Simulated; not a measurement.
# PdRb2Cl5, a composed functional: a self-consistent calculation at fixed positions

Program: an electronic-structure code (development build), plane waves with its own PAW datasets. The cell is a crystal's, with a point defect. It was generated, and needn't be a real material.

## Input

Lengths are in Å, energies in eV and positions fractional. Keys for the starting density, mixing and convergence are left out.

```yaml
crystal:
  lattice:
    - [-0.106554, 5.107679, 4.999989]
    - [5.022218, -0.088467, 4.981903]
    - [4.930656, 4.998029, 0.003096]
  atoms:
    - { symbol: Pd, position: [0.988391, 0.006364, 0.947896] }
    - { symbol: Rb, position: [0.2593, 0.216253, 0.288319] }
    - { symbol: Rb, position: [0.736414, 0.73585, 0.71554] }
    - { symbol: Cl, position: [0.249236, 0.760579, 0.218631] }
    - { symbol: Cl, position: [0.222648, 0.765371, 0.752569] }
    - { symbol: Cl, position: [0.746829, 0.258899, 0.749385] }
    - { symbol: Cl, position: [0.305053, 0.210922, 0.768496] }
    - { symbol: Cl, position: [0.778464, 0.757613, 0.198577] }
kpoints:
  mp_grid: { grid: [3, 3, 3], shift: [0.0, 0.5, 0.5] }
magnetization:
  spin_polarized: false
scf:
  occupations: { method: fermi_dirac }
  lower_state_search: "off"
hamiltonian:
  pseudopotentials: { kind: paw }
  xc:
    exchange: { pbe: { weight: 1.0, kappa: 0.734, mu: 0.2178 } }
    correlation: pbe
basis:
  ecutwfc: 420
```

## Result

- Free energy: -18901.2481 eV per cell, -2362.6560 eV per atom (its zero depends on the PAW datasets)
- Energy extrapolated to zero smearing: -18901.1727 eV per cell
- Valence electrons: 71
- k-points at the start of the run: 14
- Spin: not polarised

Electrons near each atom are the smooth valence density's integral over a sphere (radii in Å: Pd 1.40, Rb 1.40, Cl 1.28). The spheres may overlap, only waves up to 11 Å⁻¹ are summed, and the values aren't ionic charges.

| Atom | Electrons |
|---|---|
| Pd 1 | 17.29 |
| Rb 2 | 7.44 |
| Rb 3 | 7.44 |
| Cl 4 | 6.11 |
| Cl 5 | 6.25 |
| Cl 6 | 6.23 |
| Cl 7 | 6.11 |
| Cl 8 | 6.20 |

Long-wave Fourier components of the smooth valence density, as its integral over the cell times exp(-iG·r), in electrons:

| h k l | d, Å | Re | Im |
|---|---|---|---|
| 1 0 0 | 5.906 | 14.6 | -4.66 |
| 0 1 0 | 5.878 | 18.9 | 5.64 |
| 1 1 1 | 5.744 | 16.7 | 11.9 |
| 0 0 1 | 5.739 | 15.4 | 11.3 |
| 1 0 1 | 5.094 | 6.29 | 3.80 |
| 0 1 1 | 5.027 | 18.2 | 5.81 |
| 1 1 0 | 4.989 | 7.78 | 0.06 |
| 1 -1 0 | 3.650 | 18.1 | -4.79 |
| 2 1 1 | 3.572 | 8.74 | 10.2 |
| 0 1 -1 | 3.557 | 9.27 | -2.01 |
| 1 0 -1 | 3.546 | 18.7 | -1.50 |
| 1 2 1 | 3.536 | 17.3 | 6.82 |
| 1 1 2 | 3.510 | 14.0 | 8.33 |
| 2 0 1 | 3.100 | 11.7 | 2.99 |

This state isn't known to be the ground state.
